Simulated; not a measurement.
# Ca2H2Br2, a composed functional: a self-consistent calculation at fixed positions

Program: an electronic-structure code (development build), plane waves with its own PAW datasets. The cell is disordered. It was generated, and needn't be a real material.

## Input

Lengths are in Å, energies in eV and positions fractional. Keys for the starting density, mixing and convergence are left out.

```yaml
crystal:
  lattice:
    - [6.48756, -1.36412, 1.123885]
    - [-0.475925, 4.481485, -0.392682]
    - [-1.060457, 0.151623, 4.441826]
  atoms:
    - { symbol: Ca, position: [0.714847, 0.329234, 0.011394] }
    - { symbol: Ca, position: [0.951463, 0.931216, 0.548001] }
    - { symbol: H, position: [0.589302, 0.77502, 0.168058] }
    - { symbol: H, position: [0.565383, 0.141353, 0.49209] }
    - { symbol: Br, position: [0.256448, 0.864221, 0.076137] }
    - { symbol: Br, position: [0.371004, 0.429527, 0.400573] }
kpoints:
  mp_grid: { grid: [3, 4, 4], shift: [0.0, 0.0, 0.5] }
magnetization:
  spin_polarized: false
scf:
  occupations: { method: fermi_dirac }
  lower_state_search: "off"
hamiltonian:
  pseudopotentials: { kind: paw }
  xc:
    exchange: { pbe: { weight: 1.0, kappa: 0.83, mu: 0.2409 } }
    correlation: lda
basis:
  ecutwfc: 420
```

## Result

- Free energy: -9390.6450 eV per cell, -1565.1075 eV per atom (its zero depends on the PAW datasets)
- Energy extrapolated to zero smearing: -9390.6206 eV per cell
- Valence electrons: 36
- k-points at the start of the run: 24
- Spin: not polarised

Electrons near each atom are the smooth valence density's integral over a sphere (radii in Å: Ca 1.40, H 0.66, Br 1.40). The spheres may overlap, only waves up to 11 Å⁻¹ are summed, and the values aren't ionic charges.

| Atom | Electrons |
|---|---|
| Ca 1 | 8.37 |
| Ca 2 | 8.35 |
| H 3 | 0.60 |
| H 4 | 0.58 |
| Br 5 | 6.15 |
| Br 6 | 6.17 |

Long-wave Fourier components of the smooth valence density, as its integral over the cell times exp(-iG·r), in electrons:

| h k l | d, Å | Re | Im |
|---|---|---|---|
| 1 0 0 | 6.356 | 0.10 | 1.52 |
| 0 0 1 | 4.553 | 0.21 | -4.17 |
| 0 1 0 | 4.285 | 2.67 | -1.56 |
| 1 -1 0 | 4.236 | 1.94 | -6.24 |
| 1 0 -1 | 3.852 | -1.66 | -1.16 |
| 1 0 1 | 3.567 | -7.70 | 7.13 |
| 0 1 -1 | 3.204 | -3.91 | -5.37 |
| 2 0 0 | 3.178 | -3.39 | 2.76 |
| 1 1 0 | 3.120 | 12.4 | 3.46 |
| 1 -1 -1 | 3.106 | -13.5 | -6.13 |
| 1 -1 1 | 3.096 | -13.0 | -4.02 |
| 2 -1 0 | 3.064 | 7.20 | -3.32 |
| 0 1 1 | 3.043 | -4.19 | -0.83 |
| 2 0 -1 | 2.711 | -10.7 | -9.24 |

This state isn't known to be the ground state.
